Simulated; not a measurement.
# F4Cd2, r2SCAN: a self-consistent calculation at fixed positions

Program: an electronic-structure code (development build), plane waves with its own PAW datasets. The cell is a crystal's, with a point defect. It was generated, and needn't be a real material.

## Input

Lengths are in Å, energies in eV and positions fractional. Keys for the starting density, mixing and convergence are left out.

```yaml
crystal:
  lattice:
    - [-2.735423, 5.463062, 2.69083]
    - [2.680753, -0.024007, 2.684173]
    - [2.703995, 2.739441, -0.047249]
  atoms:
    - { symbol: F, position: [0.008865, 0.004615, 0.994782] }
    - { symbol: Cd, position: [0.509386, 0.537169, 0.963405] }
    - { symbol: F, position: [0.12204, 0.361504, 0.26345] }
    - { symbol: F, position: [0.612023, 0.882527, 0.208317] }
    - { symbol: Cd, position: [0.367931, 0.10237, 0.761897] }
    - { symbol: F, position: [0.878731, 0.592468, 0.762358] }
kpoints:
  mp_grid: { grid: [3, 6, 6], shift: [0.5, 0.0, 0.0] }
magnetization:
  spin_polarized: false
scf:
  occupations: { method: fermi_dirac }
  lower_state_search: "off"
hamiltonian:
  pseudopotentials: { kind: paw }
  xc: r2scan
basis:
  ecutwfc: 500
```

## Result

- Free energy: -19766.3814 eV per cell, -3294.3969 eV per atom (its zero depends on the PAW datasets)
- Energy extrapolated to zero smearing: -19766.2815 eV per cell
- Valence electrons: 68
- k-points at the start of the run: 56
- Spin: not polarised

Electrons near each atom are the smooth valence density's integral over a sphere (radii in Å: F 0.96, Cd 1.40). The spheres may overlap, only waves up to 11 Å⁻¹ are summed, and the values aren't ionic charges.

| Atom | Electrons |
|---|---|
| F 1 | 6.48 |
| Cd 2 | 19.10 |
| F 3 | 6.55 |
| F 4 | 6.68 |
| Cd 5 | 18.99 |
| F 6 | 6.50 |

Long-wave Fourier components of the smooth valence density, as its integral over the cell times exp(-iG·r), in electrons:

| h k l | d, Å | Re | Im |
|---|---|---|---|
| 1 0 0 | 6.287 | -18.5 | -8.16 |
| 1 0 1 | 3.317 | -4.11 | -7.18 |
| 0 1 0 | 3.268 | -1.04 | -2.78 |
| 0 1 1 | 3.245 | -1.92 | 7.17 |
| 0 0 1 | 3.174 | 21.6 | 11.8 |
| 2 0 0 | 3.144 | 19.5 | 6.18 |
| 1 -1 0 | 3.138 | 16.2 | -5.78 |
| 1 1 1 | 3.101 | 19.6 | -9.36 |
| 2 0 1 | 2.741 | -9.99 | -0.25 |
| 1 1 0 | 2.709 | -10.5 | -7.86 |
| 1 -1 -1 | 2.706 | -10.2 | 0.78 |
| 1 0 -1 | 2.514 | -13.1 | 7.92 |
| 2 -1 0 | 2.499 | -11.1 | 1.85 |
| 2 1 1 | 2.473 | -11.1 | 3.62 |

This state isn't known to be the ground state.
